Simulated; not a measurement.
# Sb2Be2Na2, PBE: a self-consistent calculation at fixed positions

Program: an electronic-structure code (development build), plane waves with its own PAW datasets. The cell is strained, with displaced atoms. It was generated, and needn't be a real material.

## Input

Lengths are in Å, energies in eV and positions fractional. Keys for the starting density, mixing and convergence are left out.

```yaml
crystal:
  lattice:
    - [4.149689, -0.02128, 0.191209]
    - [-2.093274, 3.59856, -0.087237]
    - [0.430035, 0.021729, 9.070915]
  atoms:
    - { symbol: Sb, position: [0.377529, 0.659323, 0.251822] }
    - { symbol: Sb, position: [0.672154, 0.329475, 0.752756] }
    - { symbol: Be, position: [0.336662, 0.647961, 0.758854] }
    - { symbol: Be, position: [0.628999, 0.317196, 0.2573] }
    - { symbol: Na, position: [0.000209, 0.974904, 0.982019] }
    - { symbol: Na, position: [0.003562, 0.982802, 0.497551] }
kpoints:
  mp_grid: { grid: [5, 5, 2], shift: [0.0, 0.5, 0.0] }
magnetization:
  spin_polarized: false
scf:
  occupations: { method: fermi_dirac }
  lower_state_search: "off"
hamiltonian:
  pseudopotentials: { kind: paw }
  xc: pbe
basis:
  ecutwfc: 420
```

## Result

- Free energy: -16127.8947 eV per cell, -2687.9825 eV per atom (its zero depends on the PAW datasets)
- Energy extrapolated to zero smearing: -16127.8885 eV per cell
- Valence electrons: 52
- k-points at the start of the run: 26
- Spin: not polarised

Electrons near each atom are the smooth valence density's integral over a sphere (radii in Å: Sb 1.40, Be 1.31, Na 1.40). The spheres may overlap, only waves up to 11 Å⁻¹ are summed, and the values aren't ionic charges.

| Atom | Electrons |
|---|---|
| Sb 1 | 13.35 |
| Sb 2 | 13.33 |
| Be 3 | 1.86 |
| Be 4 | 1.93 |
| Na 5 | 8.27 |
| Na 6 | 8.25 |

Long-wave Fourier components of the smooth valence density, as the integral over the cell of the density times exp(-iG·r), in electrons:

| h k l | d, Å | Re | Im |
|---|---|---|---|
| 0 0 1 | 9.041 | 0.04 | 0.81 |
| 0 0 2 | 4.521 | -10.6 | 2.86 |
| 1 -1 0 | 3.600 | 5.76 | -0.56 |
| 0 1 0 | 3.588 | 2.80 | 1.43 |
| 1 0 0 | 3.567 | 1.08 | 1.65 |
| 1 -1 1 | 3.438 | 16.6 | -3.22 |
| 1 0 1 | 3.417 | -14.5 | 3.58 |
| 0 1 1 | 3.341 | 15.3 | 1.29 |
| 0 1 -1 | 3.329 | -15.5 | -0.98 |
| 1 -1 -1 | 3.258 | -16.3 | 2.33 |
| 1 0 -1 | 3.228 | 13.9 | -2.81 |
| 0 0 3 | 3.014 | -0.56 | 1.91 |
| 1 -1 2 | 2.930 | 20.1 | -1.71 |
| 1 0 2 | 2.921 | 23.8 | -0.38 |

This state isn't known to be the ground state.
